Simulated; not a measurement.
# Zn2Cr4S8, PBE: a self-consistent calculation at fixed positions

Program: an electronic-structure code (development build), plane waves with its own PAW datasets. The cell is a slab in vacuum. It was generated, and needn't be a real material.

## Input

Lengths are in Å, energies in eV and positions fractional. Keys for the starting density, mixing and convergence are left out.

```yaml
crystal:
  lattice:
    - [6.982648, 0.0, 0.0]
    - [3.527425, -6.339571, 0.0]
    - [0.0, 0.0, 17.939479]
  atoms:
    - { symbol: Zn, position: [0.297092, 0.291528, 0.167723] }
    - { symbol: Zn, position: [0.964903, 0.946254, 0.076135] }
    - { symbol: Cr, position: [0.829947, 0.809186, 0.277941] }
    - { symbol: Cr, position: [0.323722, 0.804847, 0.28408] }
    - { symbol: Cr, position: [0.802372, 0.30166, 0.286394] }
    - { symbol: Cr, position: [0.6448, 0.627679, 0.124494] }
    - { symbol: S, position: [0.485595, 0.487651, 0.207164] }
    - { symbol: S, position: [0.324663, 0.777014, 0.036638] }
    - { symbol: S, position: [0.496363, 0.961831, 0.207117] }
    - { symbol: S, position: [0.96748, 0.975323, 0.215141] }
    - { symbol: S, position: [0.947249, 0.484586, 0.204225] }
    - { symbol: S, position: [0.810359, 0.794718, 0.048371] }
    - { symbol: S, position: [0.298, 0.291283, 0.038329] }
    - { symbol: S, position: [0.782562, 0.320597, 0.044591] }
kpoints:
  mp_grid: { grid: [3, 3, 1], shift: [0.0, 0.0, 0.0] }
magnetization:
  spin_polarized: false
scf:
  occupations: { method: fermi_dirac, width: 0.1048 }
  lower_state_search: "off"
hamiltonian:
  pseudopotentials: { kind: paw }
  xc: pbe
basis:
  ecutwfc: 420
```

## Result

- Free energy: -27357.3504 eV per cell, -1954.0965 eV per atom (its zero depends on the PAW datasets)
- Energy extrapolated to zero smearing: -27356.8052 eV per cell
- Valence electrons: 128
- k-points at the start of the run: 5
- Spin: not polarised

Electrons near each atom are the smooth valence density's integral over a sphere (radii in Å: Zn 1.40, Cr 1.40, S 1.32). The spheres may overlap, only waves up to 11 Å⁻¹ are summed, and the values aren't ionic charges.

| Atom | Electrons |
|---|---|
| Zn 1 | 11.56 |
| Zn 2 | 11.80 |
| Cr 3 | 13.19 |
| Cr 4 | 12.94 |
| Cr 5 | 12.97 |
| Cr 6 | 13.30 |
| S 7 | 5.35 |
| S 8 | 5.07 |
| S 9 | 5.37 |
| S 10 | 5.40 |
| S 11 | 5.40 |
| S 12 | 5.41 |
| S 13 | 4.93 |
| S 14 | 5.04 |

Long-wave Fourier components of the smooth valence density, as its integral over the cell times exp(-iG·r), in electrons:

| h k l | d, Å | Re | Im |
|---|---|---|---|
| 0 0 1 | 17.939 | 46.6 | -94.6 |
| 0 0 2 | 8.970 | -35.5 | -38.5 |
| 0 1 0 | 6.340 | 2.13 | 15.2 |
| 1 1 0 | 6.131 | 8.69 | -8.93 |
| 1 0 0 | 6.102 | 2.90 | 15.7 |
| 0 0 3 | 5.980 | 3.31 | 11.2 |
| 0 1 1 | 5.977 | 10.6 | 2.55 |
| 0 1 -1 | 5.977 | -12.2 | 3.62 |
| 1 1 1 | 5.802 | -9.12 | -4.77 |
| 1 1 -1 | 5.802 | 7.65 | 5.73 |
| 1 0 1 | 5.777 | 13.2 | 1.59 |
| 1 0 -1 | 5.777 | -12.3 | 3.14 |
| 0 1 2 | 5.177 | 1.42 | 1.13 |
| 0 1 -2 | 5.177 | 1.44 | -9.22 |

This state isn't known to be the ground state.
